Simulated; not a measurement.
# Fe4Si2O8, PBE: a self-consistent calculation at fixed positions

Program: an electronic-structure code (development build), plane waves with its own PAW datasets. The cell is a known structure type with other elements put in, at an estimated volume. It was generated, and needn't be a real material.

## Input

Lengths are in Å, energies in eV and positions fractional. Keys for the starting density, mixing and convergence are left out.

```yaml
crystal:
  lattice:
    - [-2.79488759, 0.0, 4.69924665]
    - [2.79488759, 0.0, 4.69924665]
    - [2.79488759, 5.47402159, 0.0]
  atoms:
    - { symbol: Fe, position: [0.48148, 0.48148, 0.25] }
    - { symbol: Fe, position: [0.76852, 0.76852, 0.25] }
    - { symbol: Fe, position: [0.51852, 0.51852, 0.75] }
    - { symbol: Fe, position: [0.23148, 0.23148, 0.75] }
    - { symbol: Si, position: [0.125, 0.125, 0.25] }
    - { symbol: Si, position: [0.875, 0.875, 0.75] }
    - { symbol: O, position: [0.3222, 0.1386, 0.0968] }
    - { symbol: O, position: [0.1386, 0.3222, 0.4032] }
    - { symbol: O, position: [0.2646, 0.7746, 0.4032] }
    - { symbol: O, position: [0.7746, 0.2646, 0.0968] }
    - { symbol: O, position: [0.6778, 0.8614, 0.9032] }
    - { symbol: O, position: [0.8614, 0.6778, 0.5968] }
    - { symbol: O, position: [0.7354, 0.2254, 0.5968] }
    - { symbol: O, position: [0.2254, 0.7354, 0.9032] }
kpoints:
  mp_grid: { grid: [4, 4, 4], shift: [0.5, 0.5, 0.5] }
magnetization:
  spin_polarized: true
scf:
  occupations: { method: fermi_dirac }
hamiltonian:
  pseudopotentials: { kind: paw }
  xc: pbe
basis:
  ecutwfc: 420
```

## Result

- Free energy: -23735.3488 eV per cell, -1695.3821 eV per atom (its zero depends on the PAW datasets)
- Energy extrapolated to zero smearing: -23735.2294 eV per cell
- Valence electrons: 120
- k-points at the start of the run: 15
- Spin: collinear
- Total spin moment of the cell: about 16.0 μB

Electrons near each atom are the smooth valence density's integral over a sphere (radii in Å: Fe 1.40, Si 1.40, O 0.95). The spheres may overlap, only waves up to 11 Å⁻¹ are summed, and the values aren't ionic charges. The spin moments are the program's own, from other spheres that don't overlap.

| Atom | Electrons | Spin moment, μB |
|---|---|---|
| Fe 1 | 15.66 | 3.29 |
| Fe 2 | 15.66 | 3.29 |
| Fe 3 | 15.66 | 3.29 |
| Fe 4 | 15.66 | 3.29 |
| Si 5 | 7.77 | 0.01 |
| Si 6 | 7.77 | 0.01 |
| O 7 | 5.89 | 0.13 |
| O 8 | 5.89 | 0.13 |
| O 9 | 5.89 | 0.13 |
| O 10 | 5.89 | 0.13 |
| O 11 | 5.89 | 0.13 |
| O 12 | 5.89 | 0.13 |
| O 13 | 5.89 | 0.13 |
| O 14 | 5.89 | 0.13 |

Long-wave Fourier components of the smooth valence density, as the integral over the cell of the density times exp(-iG·r), in electrons:

| h k l | d, Å | Re | Im |
|---|---|---|---|
| 0 1 0 | 4.399 | -17.7 | 0.00 |
| 0 1 1 | 4.399 | 17.7 | 0.00 |
| 1 0 0 | 4.399 | -17.7 | 0.00 |
| 1 0 -1 | 4.399 | -17.7 | 0.00 |
| 1 1 1 | 3.566 | 2.77 | 0.00 |
| 1 1 -1 | 3.566 | -2.77 | 0.00 |
| 0 1 2 | 2.906 | 3.80 | 0.00 |
| 0 1 -1 | 2.906 | -3.80 | 0.00 |
| 1 0 1 | 2.906 | 3.80 | 0.00 |
| 1 0 -2 | 2.906 | 3.80 | 0.00 |
| 0 0 2 | 2.737 | -32.8 | 0.00 |
| 1 2 0 | 2.651 | -32.2 | 0.00 |
| 1 2 1 | 2.651 | -32.2 | 0.00 |
| 2 1 0 | 2.651 | -32.2 | 0.00 |

This state isn't known to be the ground state.
